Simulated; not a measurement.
# Pr4Sn2Zn10, PBE: a self-consistent calculation at fixed positions

Program: an electronic-structure code (development build), plane waves with its own PAW datasets. The cell is strained, with displaced atoms. It was generated, and needn't be a real material.

## Input

Lengths are in Å, energies in eV and positions fractional. Keys for the starting density, mixing and convergence are left out.

```yaml
crystal:
  lattice:
    - [4.527267, -0.023442, 0.010806]
    - [2.307013, -8.326472, -0.003851]
    - [-0.02191, -0.010139, -9.178347]
  atoms:
    - { symbol: Pr, position: [0.782897, 0.414737, 0.745391] }
    - { symbol: Pr, position: [0.191701, 0.586313, 0.251935] }
    - { symbol: Pr, position: [0.996556, 0.013619, 0.999744] }
    - { symbol: Pr, position: [0.007076, 0.005546, 0.493701] }
    - { symbol: Sn, position: [0.417608, 0.121218, 0.745479] }
    - { symbol: Sn, position: [0.563938, 0.895407, 0.238596] }
    - { symbol: Zn, position: [0.185959, 0.619416, 0.892545] }
    - { symbol: Zn, position: [0.774468, 0.382471, 0.415484] }
    - { symbol: Zn, position: [0.833129, 0.371505, 0.094022] }
    - { symbol: Zn, position: [0.184099, 0.62321, 0.608701] }
    - { symbol: Zn, position: [0.338593, 0.300891, 0.990832] }
    - { symbol: Zn, position: [0.677004, 0.70223, 0.48677] }
    - { symbol: Zn, position: [0.634966, 0.692326, 0.012853] }
    - { symbol: Zn, position: [0.332493, 0.331975, 0.518703] }
    - { symbol: Zn, position: [0.604176, 0.803552, 0.730663] }
    - { symbol: Zn, position: [0.3681, 0.219858, 0.250825] }
kpoints:
  mp_grid: { grid: [4, 2, 2], shift: [0.5, 0.0, 0.0] }
magnetization:
  spin_polarized: false
scf:
  occupations: { method: fermi_dirac }
  lower_state_search: "off"
hamiltonian:
  pseudopotentials: { kind: paw }
  xc: pbe
basis:
  ecutwfc: 420
```

## Result

- Free energy: -72980.9247 eV per cell, -4561.3078 eV per atom (its zero depends on the PAW datasets)
- Energy extrapolated to zero smearing: -72979.9602 eV per cell
- Valence electrons: 200
- k-points at the start of the run: 8
- Spin: not polarised

Electrons near each atom are the smooth valence density's integral over a sphere (radii in Å: Pr 1.40, Sn 1.40, Zn 1.40). The spheres may overlap, only waves up to 11 Å⁻¹ are summed, and the values aren't ionic charges.

| Atom | Electrons |
|---|---|
| Pr 1 | 10.45 |
| Pr 2 | 10.40 |
| Pr 3 | 10.35 |
| Pr 4 | 10.32 |
| Sn 5 | 12.42 |
| Sn 6 | 12.38 |
| Zn 7 | 11.27 |
| Zn 8 | 11.30 |
| Zn 9 | 11.29 |
| Zn 10 | 11.34 |
| Zn 11 | 11.39 |
| Zn 12 | 11.37 |
| Zn 13 | 11.29 |
| Zn 14 | 11.45 |
| Zn 15 | 11.23 |
| Zn 16 | 11.24 |

Long-wave Fourier components of the smooth valence density, as its integral over the cell times exp(-iG·r), in electrons:

| h k l | d, Å | Re | Im |
|---|---|---|---|
| 0 0 1 | 9.178 | -1.60 | 1.84 |
| 0 1 0 | 8.314 | -20.7 | -2.13 |
| 0 1 1 | 6.169 | -6.54 | -3.90 |
| 0 1 -1 | 6.155 | 10.8 | -0.72 |
| 0 0 2 | 4.589 | 11.4 | -5.82 |
| 1 1 0 | 4.380 | -24.6 | 0.13 |
| 1 0 0 | 4.357 | -18.9 | -2.70 |
| 0 2 0 | 4.157 | -17.1 | 2.39 |
| 0 1 2 | 4.022 | -13.2 | -2.59 |
| 0 1 -2 | 4.014 | -15.0 | -0.97 |
| 1 1 -1 | 3.959 | 2.37 | -3.82 |
| 1 1 1 | 3.946 | -3.67 | -1.79 |
| 1 0 -1 | 3.944 | -3.89 | -1.84 |
| 1 0 1 | 3.928 | 5.30 | -3.13 |

This state isn't known to be the ground state.
